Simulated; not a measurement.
# N2H12B2, r2SCAN: a self-consistent calculation at fixed positions

Program: an electronic-structure code (development build), plane waves with its own PAW datasets. The cell is a slab in vacuum. It was generated, and needn't be a real material.

## Input

Lengths are in Å, energies in eV and positions fractional. Keys for the starting density, mixing and convergence are left out.

```yaml
crystal:
  lattice:
    - [5.05678, 0.0, 0.0]
    - [-0.003455, -4.968485, 0.0]
    - [0.0, 0.0, 21.85313662]
  atoms:
    - { symbol: "N", position: [0.319394, 0.217814, 0.60769604] }
    - { symbol: "N", position: [0.834313, 0.771043, 0.47991771] }
    - { symbol: H, position: [0.322641, 0.464501, 0.60797531] }
    - { symbol: H, position: [0.841272, 0.553206, 0.48160145] }
    - { symbol: H, position: [0.394346, 0.144861, 0.38896018] }
    - { symbol: H, position: [0.905333, 0.854885, 0.44644143] }
    - { symbol: H, position: [0.386745, 0.153552, 0.57510348] }
    - { symbol: H, position: [0.897038, 0.860802, 0.51995414] }
    - { symbol: B, position: [0.993323, 0.189421, 0.61103982] }
    - { symbol: B, position: [0.489194, 0.830705, 0.48305482] }
    - { symbol: H, position: [0.939223, 0.960126, 0.60764937] }
    - { symbol: H, position: [0.446853, 0.046682, 0.48274814] }
    - { symbol: H, position: [0.904696, 0.278184, 0.40602426] }
    - { symbol: H, position: [0.384829, 0.737061, 0.43537082] }
    - { symbol: H, position: [0.909676, 0.271634, 0.56006538] }
    - { symbol: H, position: [0.383203, 0.737167, 0.5234794] }
kpoints:
  mp_grid: { grid: [4, 4, 1], shift: [0.5, 0.0, 0.0] }
magnetization:
  spin_polarized: false
scf:
  occupations: { method: fermi_dirac, width: 0.0752 }
  lower_state_search: "off"
hamiltonian:
  pseudopotentials: { kind: paw }
  xc: r2scan
efield:
  axis: 3
  dipole_correction: true
  amplitude: -0.144
basis:
  ecutwfc: 500
```

## Result

- Free energy: -1266.1139 eV per cell, -79.1321 eV per atom (its zero depends on the PAW datasets)
- Energy extrapolated to zero smearing: -1266.1113 eV per cell
- Valence electrons: 28
- k-points at the start of the run: 8
- Spin: not polarised

Electrons near each atom are the smooth valence density's integral over a sphere (radii in Å: N 1.02, H 0.66, B 1.15). The spheres may overlap, only waves up to 11 Å⁻¹ are summed, and the values aren't ionic charges.

| Atom | Electrons |
|---|---|
| N 1 | 5.28 |
| N 2 | 5.54 |
| H 3 | 0.68 |
| H 4 | 0.82 |
| H 5 | 0.36 |
| H 6 | 1.16 |
| H 7 | 1.32 |
| H 8 | 0.93 |
| B 9 | 3.01 |
| B 10 | 3.59 |
| H 11 | 0.82 |
| H 12 | 0.88 |
| H 13 | 0.45 |
| H 14 | 0.74 |
| H 15 | 0.74 |
| H 16 | 0.84 |

Long-wave Fourier components of the smooth valence density, as its integral over the cell times exp(-iG·r), in electrons:

| h k l | d, Å | Re | Im |
|---|---|---|---|
| 0 0 1 | 21.853 | -24.7 | 4.25 |
| 0 0 2 | 10.927 | 16.3 | -5.97 |
| 0 0 3 | 7.284 | -6.76 | 4.09 |
| 0 0 4 | 5.463 | -0.17 | 0.47 |
| 1 0 0 | 5.057 | 0.09 | -0.87 |
| 0 1 0 | 4.968 | 5.15 | 0.03 |
| 1 0 1 | 4.927 | 3.13 | 0.17 |
| 1 0 -1 | 4.927 | -3.22 | -0.50 |
| 0 1 1 | 4.845 | 0.25 | -0.73 |
| 0 1 -1 | 4.845 | -9.23 | -2.60 |
| 1 0 2 | 4.589 | -5.10 | 2.17 |
| 1 0 -2 | 4.589 | 4.94 | 3.18 |
| 0 1 2 | 4.523 | -4.84 | 4.36 |
| 0 1 -2 | 4.523 | 10.5 | 6.94 |

This state isn't known to be the ground state.
